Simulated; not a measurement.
# Cu2Ga2Se4, PBE with spin-orbit coupling: a self-consistent calculation at fixed positions

Program: an electronic-structure code (development build), plane waves with its own PAW datasets. The cell is strained, with displaced atoms. It was generated, and needn't be a real material.

## Input

Lengths are in Å, energies in eV and positions fractional. Keys for the starting density, mixing and convergence are left out.

```yaml
crystal:
  lattice:
    - [-0.002488, 5.556633, -0.089726]
    - [5.753005, -0.002488, 0.058749]
    - [2.817619, 2.865104, -5.584647]
  atoms:
    - { symbol: Cu, position: [0.964344, 0.987338, 0.000935], spin: 1, spin_axis: [0.40953, 0.41643, -0.81171] }
    - { symbol: Cu, position: [0.791302, 0.235024, 0.483487], spin: 1, spin_axis: [0.40953, 0.41643, -0.81171] }
    - { symbol: Ga, position: [0.504728, 0.498553, 0.00086] }
    - { symbol: Ga, position: [0.261352, 0.748596, 0.497445] }
    - { symbol: Se, position: [0.331333, 0.390879, 0.759413] }
    - { symbol: Se, position: [0.610887, 0.123609, 0.265772] }
    - { symbol: Se, position: [0.867873, 0.88303, 0.74693] }
    - { symbol: Se, position: [0.157118, 0.633943, 0.251462] }
kpoints:
  mp_grid: { grid: [4, 4, 3], shift: [0.0, 0.0, 0.0] }
magnetization:
  noncollinear: true
  spin_orbit: true
scf:
  occupations: { method: fermi_dirac, width: 0.0308 }
hamiltonian:
  pseudopotentials: { kind: paw_fr }
  xc: pbe
basis:
  ecutwfc: 420
```

## Result

- Free energy: -42697.3412 eV per cell, -5337.1677 eV per atom (its zero depends on the PAW datasets)
- Energy extrapolated to zero smearing: -42697.3412 eV per cell
- Valence electrons: 128
- k-points at the start of the run: 48
- Spin: spinor wavefunctions, with every site's spin moment under 0.01 μB

Electrons near each atom are the smooth valence density's integral over a sphere (radii in Å: Cu 1.40, Ga 1.40, Se 1.40). The spheres may overlap, only waves up to 11 Å⁻¹ are summed, and the values aren't ionic charges.

| Atom | Electrons |
|---|---|
| Cu 1 | 18.52 |
| Cu 2 | 18.50 |
| Ga 3 | 12.11 |
| Ga 4 | 12.31 |
| Se 5 | 15.11 |
| Se 6 | 15.18 |
| Se 7 | 15.22 |
| Se 8 | 15.17 |

Long-wave Fourier components of the smooth valence density, as its integral over the cell times exp(-iG·r), in electrons:

| h k l | d, Å | Re | Im |
|---|---|---|---|
| 0 0 1 | 5.566 | -0.88 | -2.08 |
| 0 1 0 | 5.154 | 7.70 | -3.57 |
| 0 1 1 | 5.068 | 1.34 | 6.07 |
| 1 0 1 | 5.035 | 3.15 | 2.04 |
| 1 0 0 | 4.908 | 8.77 | 5.11 |
| 1 -1 0 | 3.996 | 0.09 | 15.0 |
| 1 1 1 | 3.995 | -1.06 | 0.96 |
| 1 -1 1 | 3.305 | 45.7 | 42.8 |
| 1 1 2 | 3.259 | 45.1 | -40.9 |
| 1 1 0 | 3.232 | 47.8 | 46.3 |
| 1 -1 -1 | 3.191 | 52.8 | -49.4 |
| 0 1 -1 | 3.148 | 4.20 | 7.81 |
| 1 0 2 | 3.132 | 6.13 | 10.4 |
| 0 1 2 | 3.089 | 12.1 | -4.99 |

This state isn't known to be the ground state.
